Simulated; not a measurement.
# NaHoO2, a composed functional: a self-consistent calculation at fixed positions

Program: an electronic-structure code (development build), plane waves with its own PAW datasets. The cell is a known structure type with other elements put in, at an estimated volume. It was generated, and needn't be a real material.

## Input

Lengths are in Å, energies in eV and positions fractional. Keys for the starting density, mixing and convergence are left out.

```yaml
crystal:
  lattice:
    - [3.26174158, 0.0, 0.0]
    - [-1.63087079, 2.82475528, 0.0]
    - [0.0, -1.88316654, 5.58733461]
  atoms:
    - { symbol: Na, position: [0.5, 0.0, 0.5], spin: 0.0 }
    - { symbol: Ho, position: [0.0, 0.0, 0.0], spin: 4.0 }
    - { symbol: O, position: [0.262, 0.524, 0.786], spin: 0.0 }
    - { symbol: O, position: [0.738, 0.476, 0.214], spin: 0.0 }
kpoints:
  mp_grid: { grid: [6, 7, 3], shift: [0, 0, 0] }
magnetization:
  spin_polarized: true
scf:
  occupations: { method: fermi_dirac }
hamiltonian:
  pseudopotentials: { kind: paw }
  xc:
    exchange: pbe
    correlation: pbe
    exx: { coeff: 0.42, omega: 0.17 }
basis:
  ecutwfc: 420
```

## Result

- Free energy: -13948.0232 eV per cell, -3487.0058 eV per atom (its zero depends on the PAW datasets)
- Energy extrapolated to zero smearing: -13948.0232 eV per cell
- Valence electrons: 42
- k-points at the start of the run: 64
- Spin: collinear
- Total spin moment of the cell: about 4.0 μB

Electrons near each atom are the smooth valence density's integral over a sphere (radii in Å: Na 1.40, Ho 1.40, O 0.95). The spheres may overlap, only waves up to 11 Å⁻¹ are summed, and the values aren't ionic charges. The spin moments are the program's own, from other spheres that don't overlap.

| Atom | Electrons | Spin moment, μB |
|---|---|---|
| Na 1 | 8.39 | 0.00 |
| Ho 2 | 19.14 | 3.96 |
| O 3 | 5.80 | -0.01 |
| O 4 | 5.80 | -0.01 |

Long-wave Fourier components of the smooth valence density, as its integral over the cell times exp(-iG·r), in electrons:

| h k l | d, Å | Re | Im |
|---|---|---|---|
| 0 0 1 | 5.587 | 12.4 | 0.00 |
| 0 0 2 | 2.794 | 11.4 | 0.00 |
| 0 1 -1 | 2.785 | 5.60 | 0.00 |
| 1 0 0 | 2.785 | 5.60 | 0.00 |
| 1 -1 0 | 2.785 | 5.60 | 0.00 |
| 0 1 0 | 2.677 | 10.3 | 0.00 |
| 1 0 -1 | 2.677 | 10.3 | 0.00 |
| 1 -1 1 | 2.677 | 10.3 | 0.00 |
| 0 1 -2 | 2.342 | 24.2 | 0.00 |
| 1 0 1 | 2.342 | 24.2 | 0.00 |
| 1 -1 -1 | 2.342 | 24.2 | 0.00 |
| 0 1 1 | 2.160 | 2.00 | 0.00 |
| 1 0 -2 | 2.160 | 2.00 | 0.00 |
| 1 -1 2 | 2.160 | 2.00 | 0.00 |

This state isn't known to be the ground state. An open f shell has many self-consistent states, and a run often ends in a higher one.
